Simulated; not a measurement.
# Ni2Se2Tl, PBE: a self-consistent calculation at fixed positions

Program: an electronic-structure code (development build), plane waves with its own PAW datasets. The cell matches entry 1538748 of the Crystallography Open Database, at 1.035 times its volume per atom.

## Input

Lengths are in Å, energies in eV and positions fractional. Keys for the starting density, mixing and convergence are left out.

```yaml
crystal:
  lattice:
    - [0.0, 3.910035, 0.0]
    - [3.910035, 0.0, 0.0]
    - [1.955017, 1.955017, -6.781372]
  atoms:
    - { symbol: Ni, position: [0.75, 0.25, 0.5] }
    - { symbol: Ni, position: [0.25, 0.75, 0.5] }
    - { symbol: Se, position: [0.36, 0.36, 0.28] }
    - { symbol: Se, position: [0.64, 0.64, 0.72] }
    - { symbol: Tl, position: [0.0, 0.0, 0.0] }
kpoints:
  mp_grid: { grid: [5, 5, 3], shift: [0.5, 0.5, 0.0] }
magnetization:
  spin_polarized: true
  magnetic_field: -2.0
scf:
  occupations: { method: cold, width: 0.2127 }
hamiltonian:
  pseudopotentials: { kind: paw }
  xc: pbe
basis:
  ecutwfc: 420
```

## Result

- Free energy: -34062.8588 eV per cell, -6812.5718 eV per atom (its zero depends on the PAW datasets)
- Energy extrapolated to zero smearing: -34062.8526 eV per cell
- Valence electrons: 81
- k-points at the start of the run: 24
- Spin: collinear
- Total spin moment of the cell: about -1.7 μB

Electrons near each atom are the smooth valence density's integral over a sphere (radii in Å: Ni 1.38, Se 1.40, Tl 1.40). The spheres may overlap, only waves up to 11 Å⁻¹ are summed, and the values aren't ionic charges. The spin moments are the program's own, from other spheres that don't overlap.

| Atom | Electrons | Spin moment, μB |
|---|---|---|
| Ni 1 | 17.54 | -0.65 |
| Ni 2 | 17.54 | -0.65 |
| Se 3 | 15.04 | -0.11 |
| Se 4 | 15.04 | -0.11 |
| Tl 5 | 11.16 | -0.03 |

Long-wave Fourier components of the smooth valence density, as the integral over the cell of the density times exp(-iG·r), in electrons:

| h k l | d, Å | Re | Im |
|---|---|---|---|
| 0 0 1 | 6.781 | -28.1 | 0.00 |
| 0 1 0 | 3.757 | -7.25 | 0.00 |
| 0 1 1 | 3.757 | -7.25 | 0.00 |
| 1 0 0 | 3.757 | -7.25 | 0.00 |
| 1 0 1 | 3.757 | -7.25 | 0.00 |
| 0 0 2 | 3.391 | 14.7 | 0.00 |
| 0 1 2 | 2.957 | 25.6 | 0.00 |
| 0 1 -1 | 2.957 | 25.6 | 0.00 |
| 1 0 2 | 2.957 | 25.6 | 0.00 |
| 1 0 -1 | 2.957 | 25.6 | 0.00 |
| 1 1 1 | 2.765 | 0.80 | 0.00 |
| 1 -1 0 | 2.765 | 0.80 | 0.00 |
| 1 1 0 | 2.560 | 27.1 | 0.00 |
| 1 1 2 | 2.560 | 27.1 | 0.00 |

This state isn't known to be the ground state.
